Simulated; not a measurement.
# InSb, LDA: a self-consistent calculation at fixed positions

Program: an electronic-structure code (development build), plane waves with its own PAW datasets. The cell is a known structure type with other elements put in, then strained and with its atoms displaced. It was generated, and needn't be a real material.

## Input

Lengths are in Å, energies in eV and positions fractional. Keys for the starting density, mixing and convergence are left out.

```yaml
crystal:
  lattice:
    - [0.060004, 2.995956, 3.076333]
    - [3.123795, -0.009297, 3.145634]
    - [3.102035, 3.043498, 0.012462]
  atoms:
    - { symbol: In, position: [0.013804, 0.999873, 0.995604] }
    - { symbol: Sb, position: [0.471559, 0.478611, 0.523521] }
kpoints:
  mp_grid: { grid: [5, 5, 5], shift: [0.0, 0.0, 0.0] }
magnetization:
  spin_polarized: false
scf:
  occupations: { method: fermi_dirac }
  lower_state_search: "off"
hamiltonian:
  pseudopotentials: { kind: paw }
  xc: lda
basis:
  ecutwfc: 420
```

## Result

- Free energy: -11792.8811 eV per cell, -5896.4405 eV per atom (its zero depends on the PAW datasets)
- Energy extrapolated to zero smearing: -11792.8532 eV per cell
- Valence electrons: 28
- k-points at the start of the run: 63
- Spin: not polarised

Electrons near each atom are the smooth valence density's integral over a sphere (radii in Å: In 1.40, Sb 1.40). The spheres may overlap, only waves up to 11 Å⁻¹ are summed, and the values aren't ionic charges.

| Atom | Electrons |
|---|---|
| In 1 | 11.42 |
| Sb 2 | 13.08 |

Long-wave Fourier components of the smooth valence density, as its integral over the cell times exp(-iG·r), in electrons:

| h k l | d, Å | Re | Im |
|---|---|---|---|
| 0 1 0 | 3.583 | -1.39 | -1.35 |
| 1 1 1 | 3.568 | -1.35 | -2.17 |
| 0 0 1 | 3.551 | -1.37 | 1.72 |
| 1 0 0 | 3.477 | -1.33 | -2.51 |
| 1 1 0 | 3.103 | 16.4 | 2.13 |
| 0 1 1 | 3.082 | 16.7 | 0.10 |
| 1 0 1 | 3.024 | 16.5 | -0.17 |
| 1 2 1 | 2.216 | 11.7 | 1.62 |
| 0 1 -1 | 2.186 | 11.5 | 1.65 |
| 1 1 2 | 2.172 | 11.7 | -0.05 |
| 1 0 -1 | 2.158 | 11.3 | 1.44 |
| 2 1 1 | 2.146 | 11.1 | 1.37 |
| 1 -1 0 | 2.145 | 11.5 | -0.18 |
| 1 2 0 | 1.887 | -0.57 | -2.69 |

This state isn't known to be the ground state.
